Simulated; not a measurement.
# Cs2FeF6Na, PBE with spin-orbit coupling: a self-consistent calculation at fixed positions

Program: an electronic-structure code (development build), plane waves with its own PAW datasets. The cell is strained, with displaced atoms. It was generated, and needn't be a real material.

## Input

Lengths are in Å, energies in eV and positions fractional. Keys for the starting density, mixing and convergence are left out.

```yaml
crystal:
  lattice:
    - [-0.085461, 4.375918, 4.335023]
    - [4.300725, -0.073719, 4.323281]
    - [4.214567, 4.278018, 0.012438]
  atoms:
    - { symbol: Cs, position: [0.242406, 0.254404, 0.251367] }
    - { symbol: Cs, position: [0.748396, 0.770314, 0.741653] }
    - { symbol: Fe, position: [0.005546, 0.986564, 0.010712] }
    - { symbol: F, position: [0.783685, 0.232718, 0.206132] }
    - { symbol: F, position: [0.217452, 0.778426, 0.21901] }
    - { symbol: F, position: [0.232872, 0.768085, 0.778872] }
    - { symbol: F, position: [0.759875, 0.237926, 0.784722] }
    - { symbol: F, position: [0.214916, 0.227813, 0.787531] }
    - { symbol: F, position: [0.76869, 0.78901, 0.220874] }
    - { symbol: Na, position: [0.515475, 0.484211, 0.496162] }
kpoints:
  mp_grid: { grid: [4, 4, 4], shift: [0.5, 0.0, 0.0] }
magnetization:
  noncollinear: true
  spin_orbit: true
scf:
  occupations: { method: fermi_dirac }
hamiltonian:
  pseudopotentials: { kind: paw_fr }
  xc: pbe
basis:
  ecutwfc: 420
```

## Result

- Free energy: -22175.2163 eV per cell, -2217.5216 eV per atom (its zero depends on the PAW datasets)
- Energy extrapolated to zero smearing: -22175.0857 eV per cell
- Valence electrons: 85
- k-points at the start of the run: 32
- Spin: spinor wavefunctions, with every site's spin moment under 0.01 μB

Electrons near each atom are the smooth valence density's integral over a sphere (radii in Å: Cs 1.40, Fe 1.40, F 0.96, Na 1.40). The spheres may overlap, only waves up to 11 Å⁻¹ are summed, and the values aren't ionic charges.

| Atom | Electrons |
|---|---|
| Cs 1 | 6.73 |
| Cs 2 | 6.73 |
| Fe 3 | 16.46 |
| F 4 | 6.70 |
| F 5 | 6.72 |
| F 6 | 6.69 |
| F 7 | 6.68 |
| F 8 | 6.69 |
| F 9 | 6.71 |
| Na 10 | 8.27 |

Long-wave Fourier components of the smooth valence density, as the integral over the cell of the density times exp(-iG·r), in electrons:

| h k l | d, Å | Re | Im |
|---|---|---|---|
| 1 0 0 | 5.073 | 12.2 | 0.44 |
| 0 1 0 | 5.055 | 12.1 | 0.06 |
| 1 1 1 | 4.941 | 12.5 | -0.44 |
| 0 0 1 | 4.923 | 13.8 | -1.00 |
| 1 0 1 | 4.361 | 23.5 | -2.88 |
| 1 1 0 | 4.323 | 23.7 | 0.74 |
| 0 1 1 | 4.298 | 23.5 | -0.61 |
| 1 -1 0 | 3.124 | 14.0 | -1.63 |
| 2 1 1 | 3.079 | 14.4 | -2.83 |
| 0 1 -1 | 3.062 | 14.4 | 1.76 |
| 1 2 1 | 3.048 | 14.1 | 1.42 |
| 1 0 -1 | 3.047 | 14.6 | 0.74 |
| 1 1 2 | 3.002 | 14.6 | -1.63 |
| 2 0 1 | 2.657 | 1.73 | -0.94 |

A later search on this cell and these settings reached a state 112 meV per atom lower, so the state above isn't the ground state.
